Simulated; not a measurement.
# O4Ba2Mn, BLYP: a self-consistent calculation at fixed positions

Program: an electronic-structure code (development build), plane waves with its own PAW datasets. The cell is a known structure type with other elements put in, at an estimated volume. It was generated, and needn't be a real material.

## Input

Lengths are in Å, energies in eV and positions fractional. Keys for the starting density, mixing and convergence are left out.

```yaml
crystal:
  lattice:
    - [0.0, 4.15277161, 0.0]
    - [4.15277161, 0.0, 0.0]
    - [2.0763858, 2.0763858, -6.70991949]
  atoms:
    - { symbol: O, position: [0.172, 0.172, 0.656] }
    - { symbol: O, position: [0.828, 0.828, 0.344] }
    - { symbol: Ba, position: [0.3524, 0.3524, 0.2952] }
    - { symbol: Ba, position: [0.6476, 0.6476, 0.7048] }
    - { symbol: Mn, position: [0.0, 0.0, 0.0] }
    - { symbol: O, position: [0.5, 0.0, 0.0] }
    - { symbol: O, position: [0.0, 0.5, 0.0] }
kpoints:
  mp_grid: { grid: [5, 5, 3], shift: [0.0, 0.0, 0.0] }
magnetization:
  spin_polarized: false
scf:
  occupations: { method: tetrahedron }
  lower_state_search: "off"
hamiltonian:
  pseudopotentials: { kind: paw }
  xc: blyp
basis:
  ecutwfc: 420
```

## Result

- Free energy: -18124.8157 eV per cell, -2589.2594 eV per atom (its zero depends on the PAW datasets)
- Valence electrons: 59
- k-points at the start of the run: 24
- Spin: not polarised

Electrons near each atom are the smooth valence density's integral over a sphere (radii in Å: O 0.95, Ba 1.40, Mn 1.40). The spheres may overlap, only waves up to 11 Å⁻¹ are summed, and the values aren't ionic charges.

| Atom | Electrons |
|---|---|
| O 1 | 5.55 |
| O 2 | 5.55 |
| Ba 3 | 7.42 |
| Ba 4 | 7.42 |
| Mn 5 | 14.33 |
| O 6 | 5.56 |
| O 7 | 5.56 |

Long-wave Fourier components of the smooth valence density, as its integral over the cell times exp(-iG·r), in electrons:

| h k l | d, Å | Re | Im |
|---|---|---|---|
| 0 0 1 | 6.710 | 14.3 | 0.00 |
| 0 1 0 | 3.967 | 10.4 | 0.00 |
| 1 0 0 | 3.967 | 10.4 | 0.00 |
| 0 1 1 | 3.967 | 10.4 | 0.00 |
| 1 0 1 | 3.967 | 10.4 | 0.00 |
| 0 0 2 | 3.355 | 9.62 | 0.00 |
| 0 1 2 | 3.043 | 7.77 | 0.00 |
| 0 1 -1 | 3.043 | 7.77 | 0.00 |
| 1 0 2 | 3.043 | 7.77 | 0.00 |
| 1 0 -1 | 3.043 | 7.77 | 0.00 |
| 1 1 1 | 2.937 | 16.9 | 0.00 |
| 1 -1 0 | 2.937 | 16.9 | 0.00 |
| 1 1 0 | 2.690 | -4.98 | 0.00 |
| 1 1 2 | 2.690 | -4.98 | 0.00 |

This state isn't known to be the ground state.
